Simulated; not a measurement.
# Li2GeTeO6, a composed functional: a self-consistent calculation at fixed positions

Program: an electronic-structure code (development build), plane waves with its own PAW datasets. The cell is strained, with displaced atoms. It was generated, and needn't be a real material.

## Input

Lengths are in Å, energies in eV and positions fractional. Keys for the starting density, mixing and convergence are left out.

```yaml
crystal:
  lattice:
    - [2.554553, 4.197869, 0.07347]
    - [-2.575255, 4.209821, 0.073104]
    - [0.00725, -2.721626, 4.609815]
  atoms:
    - { symbol: Li, position: [0.298866, 0.310281, 0.90781] }
    - { symbol: Li, position: [0.038318, 0.030262, 0.097531] }
    - { symbol: Ge, position: [0.50746, 0.506393, 0.526648] }
    - { symbol: Te, position: [0.836395, 0.826373, 0.483637] }
    - { symbol: O, position: [0.866262, 0.620563, 0.724954] }
    - { symbol: O, position: [0.240933, 0.876758, 0.721072] }
    - { symbol: O, position: [0.610252, 0.252911, 0.729805] }
    - { symbol: O, position: [0.099326, 0.457367, 0.274071] }
    - { symbol: O, position: [0.70707, 0.103983, 0.269896] }
    - { symbol: O, position: [0.448282, 0.721055, 0.275832] }
kpoints:
  mp_grid: { grid: [4, 4, 4], shift: [0.0, 0.0, 0.5] }
magnetization:
  spin_polarized: false
scf:
  occupations: { method: gaussian, width: 0.0174 }
  lower_state_search: "off"
hamiltonian:
  pseudopotentials: { kind: paw }
  xc: { exchange: { slater: 0.17, rpbe: 0.83 }, correlation: pbesol }
basis:
  ecutwfc: 420
```

## Result

- Free energy: -15057.6400 eV per cell, -1505.7640 eV per atom (its zero depends on the PAW datasets)
- Energy extrapolated to zero smearing: -15057.6400 eV per cell
- Valence electrons: 72
- k-points at the start of the run: 32
- Spin: not polarised

Electrons near each atom are the smooth valence density's integral over a sphere (radii in Å: Li 1.40, Ge 1.40, Te 1.40, O 0.95). The spheres may overlap, only waves up to 11 Å⁻¹ are summed, and the values aren't ionic charges.

| Atom | Electrons |
|---|---|
| Li 1 | 3.17 |
| Li 2 | 3.19 |
| Ge 3 | 14.86 |
| Te 4 | 15.48 |
| O 5 | 5.85 |
| O 6 | 5.81 |
| O 7 | 5.81 |
| O 8 | 5.81 |
| O 9 | 5.82 |
| O 10 | 5.79 |

Long-wave Fourier components of the smooth valence density, as its integral over the cell times exp(-iG·r), in electrons:

| h k l | d, Å | Re | Im |
|---|---|---|---|
| 0 0 1 | 4.657 | -24.3 | 0.56 |
| 0 1 0 | 4.208 | -6.38 | 10.7 |
| 1 0 0 | 4.192 | -6.00 | 10.0 |
| 1 1 -1 | 3.986 | -6.74 | -10.8 |
| 0 1 -1 | 3.686 | 6.36 | -10.1 |
| 1 0 -1 | 3.674 | 6.17 | -9.42 |
| 1 1 0 | 3.657 | 6.75 | 10.5 |
| 0 1 1 | 2.757 | 6.45 | -12.1 |
| 1 0 1 | 2.753 | 5.71 | -11.2 |
| 1 1 -2 | 2.641 | 6.80 | 11.6 |
| 1 -1 0 | 2.565 | 8.65 | -1.18 |
| 1 2 -1 | 2.463 | 7.52 | 0.44 |
| 2 1 -1 | 2.454 | 9.09 | -0.69 |
| 1 1 1 | 2.365 | -3.09 | -3.28 |

This state isn't known to be the ground state.
